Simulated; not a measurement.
# Cl8Na4Ir2, r2SCAN: a self-consistent calculation at fixed positions

Program: an electronic-structure code (development build), plane waves with its own PAW datasets. The cell is a known structure type with other elements put in, then strained and with its atoms displaced. It was generated, and needn't be a real material.

## Input

Lengths are in Å, energies in eV and positions fractional. Keys for the starting density, mixing and convergence are left out.

```yaml
crystal:
  lattice:
    - [6.894164, -0.000674, 0.010025]
    - [-0.001164, 11.897199, 0.016113]
    - [0.005568, 0.005183, 3.830427]
  atoms:
    - { symbol: Cl, position: [0.287681, 0.558455, 0.071056] }
    - { symbol: Cl, position: [0.798043, 0.457203, 0.016531] }
    - { symbol: Cl, position: [0.773015, 0.979743, 0.040598] }
    - { symbol: Cl, position: [0.284994, 0.052463, 0.980152] }
    - { symbol: Cl, position: [0.159476, 0.283464, 0.58177] }
    - { symbol: Cl, position: [0.872977, 0.700191, 0.465334] }
    - { symbol: Cl, position: [0.604852, 0.208079, 0.572133] }
    - { symbol: Cl, position: [0.390951, 0.820661, 0.551033] }
    - { symbol: Na, position: [0.425341, 0.295055, 0.105356] }
    - { symbol: Na, position: [0.534306, 0.664201, 0.988315] }
    - { symbol: Na, position: [0.918887, 0.204561, 0.043077] }
    - { symbol: Na, position: [0.111904, 0.806516, 0.990544] }
    - { symbol: Ir, position: [0.990485, 0.475228, 0.603246] }
    - { symbol: Ir, position: [0.535221, 0.009546, 0.487831] }
kpoints:
  mp_grid: { grid: [3, 2, 5], shift: [0.0, 0.0, 0.5] }
magnetization:
  spin_polarized: false
scf:
  occupations: { method: fermi_dirac }
  lower_state_search: "off"
hamiltonian:
  pseudopotentials: { kind: paw }
  xc: r2scan
basis:
  ecutwfc: 500
```

## Result

- Free energy: -38533.5883 eV per cell, -2752.3992 eV per atom (its zero depends on the PAW datasets)
- Energy extrapolated to zero smearing: -38533.4586 eV per cell
- Valence electrons: 126
- k-points at the start of the run: 16
- Spin: not polarised

Electrons near each atom are the smooth valence density's integral over a sphere (radii in Å: Cl 1.28, Na 1.40, Ir 1.40). The spheres may overlap, only waves up to 11 Å⁻¹ are summed, and the values aren't ionic charges.

| Atom | Electrons |
|---|---|
| Cl 1 | 6.26 |
| Cl 2 | 6.52 |
| Cl 3 | 6.23 |
| Cl 4 | 6.19 |
| Cl 5 | 6.27 |
| Cl 6 | 6.19 |
| Cl 7 | 6.32 |
| Cl 8 | 6.27 |
| Na 9 | 8.40 |
| Na 10 | 8.54 |
| Na 11 | 8.25 |
| Na 12 | 8.24 |
| Ir 13 | 15.85 |
| Ir 14 | 15.67 |

Long-wave Fourier components of the smooth valence density, as its integral over the cell times exp(-iG·r), in electrons:

| h k l | d, Å | Re | Im |
|---|---|---|---|
| 0 1 0 | 11.897 | 0.14 | -5.80 |
| 1 0 0 | 6.894 | -3.65 | -0.04 |
| 1 -1 0 | 5.965 | -27.3 | 2.64 |
| 1 1 0 | 5.965 | -21.5 | -0.30 |
| 0 2 0 | 5.949 | 5.62 | -1.76 |
| 1 -2 0 | 4.504 | -6.49 | -1.11 |
| 1 2 0 | 4.503 | 6.11 | 17.1 |
| 0 3 0 | 3.966 | 2.25 | 0.62 |
| 0 0 1 | 3.830 | 6.28 | 2.61 |
| 0 1 1 | 3.649 | -4.81 | -2.69 |
| 0 1 -1 | 3.643 | -2.22 | 6.75 |
| 2 0 0 | 3.447 | 21.5 | 6.19 |
| 1 -3 0 | 3.438 | -34.6 | 12.6 |
| 1 3 0 | 3.437 | -30.2 | -4.34 |

This state isn't known to be the ground state.
